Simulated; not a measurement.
# Cr4O6, a composed functional: a self-consistent calculation at fixed positions

Program: an electronic-structure code (development build), plane waves with its own PAW datasets. The cell is strained, with displaced atoms. It was generated, and needn't be a real material.

## Input

Lengths are in Å, energies in eV and positions fractional. Keys for the starting density, mixing and convergence are left out.

```yaml
crystal:
  lattice:
    - [4.960973, -0.00756, -0.006845]
    - [-2.488924, 1.435585, 4.520911]
    - [-2.473939, -4.297686, 0.005331]
  atoms:
    - { symbol: Cr, position: [0.721775, 0.072041, 0.385043] }
    - { symbol: Cr, position: [0.243904, 0.439487, 0.133053] }
    - { symbol: Cr, position: [0.298854, 0.963993, 0.680584] }
    - { symbol: Cr, position: [0.755046, 0.562961, 0.833208] }
    - { symbol: O, position: [0.788367, 0.715431, 0.243165] }
    - { symbol: O, position: [0.258706, 0.809275, 0.972251] }
    - { symbol: O, position: [0.519155, 0.794703, 0.561141] }
    - { symbol: O, position: [0.193631, 0.244386, 0.699115] }
    - { symbol: O, position: [0.72379, 0.203056, 0.033133] }
    - { symbol: O, position: [0.48403, 0.274026, 0.478965] }
kpoints:
  mp_grid: { grid: [5, 4, 5], shift: [0.5, 0.5, 0.5] }
magnetization:
  spin_polarized: false
scf:
  occupations: { method: fermi_dirac, width: 0.0205 }
  lower_state_search: "off"
hamiltonian:
  pseudopotentials: { kind: paw }
  xc: { exchange: r2scan, correlation: pbesol }
basis:
  ecutwfc: 500
```

## Result

- Free energy: -16963.0427 eV per cell, -1696.3043 eV per atom (its zero depends on the PAW datasets)
- Energy extrapolated to zero smearing: -16963.0317 eV per cell
- Valence electrons: 92
- k-points at the start of the run: 50
- Spin: not polarised

Electrons near each atom are the smooth valence density's integral over a sphere (radii in Å: Cr 1.40, O 0.95). The spheres may overlap, only waves up to 11 Å⁻¹ are summed, and the values aren't ionic charges.

| Atom | Electrons |
|---|---|
| Cr 1 | 14.67 |
| Cr 2 | 13.50 |
| Cr 3 | 15.47 |
| Cr 4 | 14.29 |
| O 5 | 5.68 |
| O 6 | 5.93 |
| O 7 | 5.78 |
| O 8 | 5.87 |
| O 9 | 5.90 |
| O 10 | 5.87 |

Long-wave Fourier components of the smooth valence density, as its integral over the cell times exp(-iG·r), in electrons:

| h k l | d, Å | Re | Im |
|---|---|---|---|
| 0 1 0 | 4.518 | 3.38 | -2.60 |
| 1 -1 0 | 4.104 | -4.45 | -1.97 |
| 0 0 1 | 4.101 | -1.18 | 4.77 |
| 1 0 -1 | 4.088 | 1.30 | -1.56 |
| 1 -1 -1 | 3.631 | -23.7 | -1.61 |
| 0 1 -1 | 3.630 | -13.9 | 0.14 |
| 1 0 0 | 3.630 | -12.2 | 0.63 |
| 1 -2 0 | 2.665 | -25.4 | 1.11 |
| 0 1 1 | 2.663 | -21.5 | 6.39 |
| 1 1 -1 | 2.656 | -25.9 | 1.73 |
| 1 -1 1 | 2.486 | 18.1 | -1.91 |
| 2 -1 -1 | 2.481 | 22.1 | 2.98 |
| 1 0 -2 | 2.479 | 19.3 | 0.37 |
| 1 -2 -1 | 2.295 | 0.77 | -6.79 |

This state isn't known to be the ground state.
